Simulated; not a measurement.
# Ti4Zr6Ga6, PBE: a self-consistent calculation at fixed positions

Program: an electronic-structure code (development build), plane waves with its own PAW datasets. The cell is strained, with displaced atoms. It was generated, and needn't be a real material.

## Input

Lengths are in Å, energies in eV and positions fractional. Keys for the starting density, mixing and convergence are left out.

```yaml
crystal:
  lattice:
    - [7.639584, 0.15245, 0.039405]
    - [-3.687766, 6.772434, 0.026258]
    - [0.027406, 0.036911, 5.290463]
  atoms:
    - { symbol: Ti, position: [0.335357, 0.650394, 0.009531] }
    - { symbol: Ti, position: [0.701587, 0.340007, 0.484885] }
    - { symbol: Ti, position: [0.657303, 0.315625, 0.956706] }
    - { symbol: Ti, position: [0.355655, 0.675327, 0.50033] }
    - { symbol: Zr, position: [0.219643, 0.999534, 0.290959] }
    - { symbol: Zr, position: [0.231912, 0.251832, 0.76583] }
    - { symbol: Zr, position: [0.017143, 0.215681, 0.232824] }
    - { symbol: Zr, position: [0.724075, 0.992568, 0.699497] }
    - { symbol: Zr, position: [0.775013, 0.79763, 0.244885] }
    - { symbol: Zr, position: [0.038424, 0.783557, 0.76109] }
    - { symbol: Ga, position: [0.631633, 0.003862, 0.266884] }
    - { symbol: Ga, position: [0.609735, 0.62388, 0.748054] }
    - { symbol: Ga, position: [0.007109, 0.652999, 0.255096] }
    - { symbol: Ga, position: [0.381746, 0.992869, 0.732684] }
    - { symbol: Ga, position: [0.360073, 0.346797, 0.278198] }
    - { symbol: Ga, position: [0.978513, 0.389649, 0.736429] }
kpoints:
  mp_grid: { grid: [3, 3, 4], shift: [0.5, 0.5, 0.0] }
magnetization:
  spin_polarized: false
scf:
  occupations: { method: fermi_dirac }
  lower_state_search: "off"
hamiltonian:
  pseudopotentials: { kind: paw }
  xc: pbe
basis:
  ecutwfc: 420
```

## Result

- Free energy: -57800.1723 eV per cell, -3612.5108 eV per atom (its zero depends on the PAW datasets)
- Energy extrapolated to zero smearing: -57799.9125 eV per cell
- Valence electrons: 198
- k-points at the start of the run: 19
- Spin: not polarised

Electrons near each atom are the smooth valence density's integral over a sphere (radii in Å: Ti 1.40, Zr 1.40, Ga 1.40). The spheres may overlap, only waves up to 11 Å⁻¹ are summed, and the values aren't ionic charges.

| Atom | Electrons |
|---|---|
| Ti 1 | 10.91 |
| Ti 2 | 11.04 |
| Ti 3 | 10.95 |
| Ti 4 | 11.05 |
| Zr 5 | 10.46 |
| Zr 6 | 10.21 |
| Zr 7 | 10.39 |
| Zr 8 | 10.37 |
| Zr 9 | 10.37 |
| Zr 10 | 10.21 |
| Ga 11 | 12.77 |
| Ga 12 | 12.43 |
| Ga 13 | 12.55 |
| Ga 14 | 12.66 |
| Ga 15 | 12.69 |
| Ga 16 | 12.52 |

Long-wave Fourier components of the smooth valence density, as its integral over the cell times exp(-iG·r), in electrons:

| h k l | d, Å | Re | Im |
|---|---|---|---|
| 0 1 0 | 6.844 | -0.79 | 0.44 |
| 1 0 0 | 6.782 | -7.90 | -1.87 |
| 1 -1 0 | 6.560 | -8.59 | 2.53 |
| 0 0 1 | 5.290 | -8.75 | 1.13 |
| 0 1 1 | 4.213 | -4.07 | -7.04 |
| 1 0 1 | 4.203 | 0.44 | -8.51 |
| 0 1 -1 | 4.159 | -4.69 | 6.20 |
| 1 0 -1 | 4.140 | 3.83 | 4.41 |
| 1 -1 1 | 4.122 | 4.10 | -9.51 |
| 1 -1 -1 | 4.114 | 2.29 | 8.37 |
| 1 1 0 | 3.986 | -4.51 | 1.38 |
| 1 -2 0 | 3.851 | -3.79 | 0.62 |
| 2 -1 0 | 3.817 | -8.64 | -16.8 |
| 0 2 0 | 3.422 | -13.0 | 3.99 |

This state isn't known to be the ground state.
